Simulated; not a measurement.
# Te, PBE: a self-consistent calculation at fixed positions

Program: an electronic-structure code (development build), plane waves with its own PAW datasets. The system is an isolated atom, molecule or cluster in a periodic box.

## Input

Lengths are in Å, energies in eV and positions fractional. Keys for the starting density, mixing and convergence are left out.

```yaml
crystal:
  lattice:
    - [9.437815, 0.0, 0.0]
    - [0.0, 6.355652, 0.0]
    - [0.0, 0.0, 8.495567]
  atoms:
    - { symbol: Te, position: [0.137978, 0.574024, 0.001411] }
kpoints:
  mp_grid: { grid: [1, 1, 1], shift: [0.0, 0.0, 0.0] }
magnetization:
  spin_polarized: false
scf:
  occupations: { method: fermi_dirac }
  lower_state_search: "off"
hamiltonian:
  pseudopotentials: { kind: paw }
  xc: pbe
basis:
  ecutwfc: 420
```

## Result

- Free energy: -6977.1436 eV per cell, -6977.1436 eV per atom (its zero depends on the PAW datasets)
- Energy extrapolated to zero smearing: -6976.9531 eV per cell
- Valence electrons: 16
- k-points at the start of the run: 1
- Spin: not polarised

Electrons near each atom are the smooth valence density's integral over a sphere (radii in Å: Te 1.40). The spheres may overlap, only waves up to 11 Å⁻¹ are summed, and the values aren't ionic charges.

| Atom | Electrons |
|---|---|
| Te 1 | 13.82 |

Long-wave Fourier components of the smooth valence density, as its integral over the cell times exp(-iG·r), in electrons:

| h k l | d, Å | Re | Im |
|---|---|---|---|
| 1 0 0 | 9.438 | 9.67 | -11.4 |
| 0 0 1 | 8.496 | 14.7 | -0.13 |
| 0 1 0 | 6.356 | -12.4 | 6.23 |
| 1 0 1 | 6.314 | 8.84 | -10.6 |
| 1 0 -1 | 6.314 | 9.03 | -10.5 |
| 1 1 0 | 5.272 | -3.09 | 12.7 |
| 1 -1 0 | 5.272 | -12.0 | 5.11 |
| 0 1 1 | 5.089 | -11.5 | 5.89 |
| 0 1 -1 | 5.089 | -11.6 | 5.68 |
| 2 0 0 | 4.719 | -2.02 | -12.3 |
| 1 1 1 | 4.479 | -2.78 | 11.9 |
| 1 1 -1 | 4.479 | -2.99 | 11.8 |
| 1 -1 1 | 4.479 | -11.2 | 4.86 |
| 1 -1 -1 | 4.479 | -11.3 | 4.67 |

This state isn't known to be the ground state.
